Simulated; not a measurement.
# Ce4N2Cl6, a composed functional: a self-consistent calculation at fixed positions

Program: an electronic-structure code (development build), plane waves with its own PAW datasets. The cell matches entry 2230800 of the Crystallography Open Database, at 1.018 times its volume per atom.

## Input

Lengths are in Å, energies in eV and positions fractional. Keys for the starting density, mixing and convergence are left out.

```yaml
crystal:
  lattice:
    - [0.0, 0.0, 6.176948]
    - [6.842422, -3.466107, 3.088474]
    - [6.842422, 3.466107, -3.088474]
  atoms:
    - { symbol: Ce, position: [0.17747, 0.91642, 0.27136] }
    - { symbol: Ce, position: [0.82253, 0.08358, 0.72864] }
    - { symbol: Ce, position: [0.32253, 0.27136, 0.91642] }
    - { symbol: Ce, position: [0.67747, 0.72864, 0.08358] }
    - { symbol: "N", position: [0.25, 0.0, 0.0] }
    - { symbol: "N", position: [0.75, 0.0, 0.0] }
    - { symbol: Cl, position: [0.75, 0.5, 0.5] }
    - { symbol: Cl, position: [0.25, 0.5, 0.5] }
    - { symbol: Cl, position: [0.3163, 0.9842, 0.6168] }
    - { symbol: Cl, position: [0.6837, 0.0158, 0.3832] }
    - { symbol: Cl, position: [0.1837, 0.6168, 0.9842] }
    - { symbol: Cl, position: [0.8163, 0.3832, 0.0158] }
kpoints:
  mp_grid: { grid: [4, 3, 3], shift: [0.5, 0.0, 0.0] }
magnetization:
  spin_polarized: false
scf:
  occupations: { method: fermi_dirac }
  lower_state_search: "off"
hamiltonian:
  pseudopotentials: { kind: paw }
  xc: { exchange: { pbe: 0.57, b88: 0.43 }, correlation: lda }
basis:
  ecutwfc: 420
```

## Result

- Free energy: -34013.2707 eV per cell, -2834.4392 eV per atom (its zero depends on the PAW datasets)
- Energy extrapolated to zero smearing: -34012.6248 eV per cell
- Valence electrons: 100
- k-points at the start of the run: 12
- Spin: not polarised

Electrons near each atom are the smooth valence density's integral over a sphere (radii in Å: Ce 1.40, N 1.02, Cl 1.28). The spheres may overlap, only waves up to 11 Å⁻¹ are summed, and the values aren't ionic charges.

| Atom | Electrons |
|---|---|
| Ce 1 | 9.36 |
| Ce 2 | 9.36 |
| Ce 3 | 9.36 |
| Ce 4 | 9.36 |
| N 5 | 4.92 |
| N 6 | 4.92 |
| Cl 7 | 6.32 |
| Cl 8 | 6.32 |
| Cl 9 | 6.28 |
| Cl 10 | 6.28 |
| Cl 11 | 6.28 |
| Cl 12 | 6.28 |

Long-wave Fourier components of the smooth valence density, as its integral over the cell times exp(-iG·r), in electrons:

| h k l | d, Å | Re | Im |
|---|---|---|---|
| 0 1 1 | 6.842 | 16.7 | 0.00 |
| 0 0 1 | 6.184 | 14.1 | 0.00 |
| 0 1 0 | 6.184 | 14.1 | 0.00 |
| 1 1 1 | 3.824 | -11.1 | 0.00 |
| 1 2 0 | 3.824 | 11.1 | 0.00 |
| 1 -1 -1 | 3.824 | 11.1 | 0.00 |
| 1 0 -2 | 3.824 | -11.1 | 0.00 |
| 0 2 1 | 3.811 | -9.13 | 0.00 |
| 0 1 2 | 3.811 | -9.13 | 0.00 |
| 0 1 -1 | 3.466 | -8.79 | 0.00 |
| 0 2 2 | 3.421 | 5.54 | 0.00 |
| 0 0 2 | 3.092 | 18.4 | 0.00 |
| 0 2 0 | 3.092 | 18.4 | 0.00 |
| 2 1 -1 | 3.088 | 19.7 | 0.00 |

This state isn't known to be the ground state.
